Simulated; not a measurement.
# C10, PBE: a self-consistent calculation at fixed positions

Program: an electronic-structure code (development build), plane waves with its own PAW datasets. The cell is strained, with displaced atoms. It was generated, and needn't be a real material.

## Input

Lengths are in Å, energies in eV and positions fractional. Keys for the starting density, mixing and convergence are left out.

```yaml
crystal:
  lattice:
    - [2.588777, -0.096865, -0.009502]
    - [-1.378276, 2.166592, -0.056523]
    - [-1.361143, 0.465639, 10.267432]
  atoms:
    - { symbol: C, position: [0.988816, 0.905608, 0.06874] }
    - { symbol: C, position: [0.976797, 0.034207, 0.911641] }
    - { symbol: C, position: [0.139191, 0.893915, 0.328229] }
    - { symbol: C, position: [0.873058, 0.134408, 0.678015] }
    - { symbol: C, position: [0.15949, 0.839647, 0.485238] }
    - { symbol: C, position: [0.848533, 0.158148, 0.515744] }
    - { symbol: C, position: [0.333776, 0.596279, 0.126982] }
    - { symbol: C, position: [0.700569, 0.391446, 0.874059] }
    - { symbol: C, position: [0.397109, 0.566021, 0.27009] }
    - { symbol: C, position: [0.573862, 0.447121, 0.733624] }
kpoints:
  mp_grid: { grid: [8, 8, 2], shift: [0.5, 0.5, 0.0] }
magnetization:
  spin_polarized: false
scf:
  occupations: { method: fermi_dirac }
  lower_state_search: "off"
hamiltonian:
  pseudopotentials: { kind: paw }
  xc: pbe
basis:
  ecutwfc: 420
```

## Result

- Free energy: -2503.9802 eV per cell, -250.3980 eV per atom (its zero depends on the PAW datasets)
- Energy extrapolated to zero smearing: -2503.9802 eV per cell
- Valence electrons: 40
- k-points at the start of the run: 64
- Spin: not polarised

Electrons near each atom are the smooth valence density's integral over a sphere (radii in Å: C 1.06). The spheres may overlap, only waves up to 11 Å⁻¹ are summed, and the values aren't ionic charges.

| Atom | Electrons |
|---|---|
| C 1 | 4.50 |
| C 2 | 4.77 |
| C 3 | 4.53 |
| C 4 | 4.53 |
| C 5 | 4.82 |
| C 6 | 4.77 |
| C 7 | 4.69 |
| C 8 | 4.99 |
| C 9 | 4.70 |
| C 10 | 4.78 |

Long-wave Fourier components of the smooth valence density, as its integral over the cell times exp(-iG·r), in electrons:

| h k l | d, Å | Re | Im |
|---|---|---|---|
| 0 0 1 | 10.270 | 0.12 | 0.49 |
| 0 0 2 | 5.135 | -0.36 | 0.67 |
| 0 0 3 | 3.423 | -1.34 | -0.22 |
| 0 0 4 | 2.567 | 0.49 | -0.45 |
| 1 -1 -1 | 2.273 | 2.21 | -0.33 |
| 1 -1 0 | 2.266 | 2.91 | 0.11 |
| 1 -1 -2 | 2.176 | -5.89 | -0.46 |
| 1 -1 1 | 2.156 | 3.96 | -0.13 |
| 1 0 -1 | 2.122 | 5.10 | 0.23 |
| 1 0 0 | 2.120 | 2.78 | 0.12 |
| 0 1 0 | 2.114 | 1.23 | 0.30 |
| 0 1 1 | 2.075 | 3.14 | 0.46 |
| 0 1 -1 | 2.066 | -6.04 | 0.27 |
| 0 0 5 | 2.054 | -9.73 | -0.30 |

This state isn't known to be the ground state.
